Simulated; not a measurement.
# Si2Au2Pr, r2SCAN: a self-consistent calculation at fixed positions

Program: an electronic-structure code (development build), plane waves with its own PAW datasets. The cell is a known structure type with other elements put in, at an estimated volume. It was generated, and needn't be a real material.

## Input

Lengths are in Å, energies in eV and positions fractional. Keys for the starting density, mixing and convergence are left out.

```yaml
crystal:
  lattice:
    - [0.0, 4.353956, 0.0]
    - [4.353956, 0.0, 0.0]
    - [2.176978, 2.176978, -5.117146]
  atoms:
    - { symbol: Si, position: [0.375, 0.375, 0.25] }
    - { symbol: Si, position: [0.625, 0.625, 0.75] }
    - { symbol: Au, position: [0.75, 0.25, 0.5] }
    - { symbol: Au, position: [0.25, 0.75, 0.5] }
    - { symbol: Pr, position: [0.0, 0.0, 0.0] }
kpoints:
  mp_grid: { grid: [5, 5, 4], shift: [0.0, 0.0, 0.0] }
magnetization:
  spin_polarized: false
scf:
  occupations: { method: fermi_dirac }
hamiltonian:
  pseudopotentials: { kind: paw }
  xc: r2scan
basis:
  ecutwfc: 500
```

## Result

- Free energy: -34555.5783 eV per cell, -6911.1157 eV per atom (its zero depends on the PAW datasets)
- Energy extrapolated to zero smearing: -34555.4085 eV per cell
- Valence electrons: 59
- k-points at the start of the run: 51 (the crystal's symmetry wasn't imposed)
- Spin: not polarised

Electrons near each atom are the smooth valence density's integral over a sphere (radii in Å: Si 1.40, Au 1.40, Pr 1.40). The spheres may overlap, only waves up to 11 Å⁻¹ are summed, and the values aren't ionic charges.

| Atom | Electrons |
|---|---|
| Si 1 | 3.51 |
| Si 2 | 3.51 |
| Au 3 | 18.10 |
| Au 4 | 18.10 |
| Pr 5 | 10.34 |

Long-wave Fourier components of the smooth valence density, as its integral over the cell times exp(-iG·r), in electrons:

| h k l | d, Å | Re | Im |
|---|---|---|---|
| 0 0 1 | 5.117 | -22.4 | 0.00 |
| 0 1 0 | 4.006 | 4.97 | 0.00 |
| 0 1 1 | 4.006 | 4.97 | 0.00 |
| 1 0 0 | 4.006 | 4.97 | 0.00 |
| 1 0 1 | 4.006 | 4.97 | 0.00 |
| 1 1 1 | 3.079 | -16.0 | 0.00 |
| 1 -1 0 | 3.079 | -16.0 | 0.00 |
| 0 1 2 | 2.685 | 5.65 | 0.00 |
| 0 1 -1 | 2.685 | 5.65 | 0.00 |
| 1 0 2 | 2.685 | 5.65 | 0.00 |
| 1 0 -1 | 2.685 | 5.65 | 0.00 |
| 1 1 0 | 2.638 | 25.2 | 0.00 |
| 1 1 2 | 2.638 | 25.2 | 0.00 |
| 1 -1 1 | 2.638 | 25.2 | 0.00 |

This state isn't known to be the ground state.
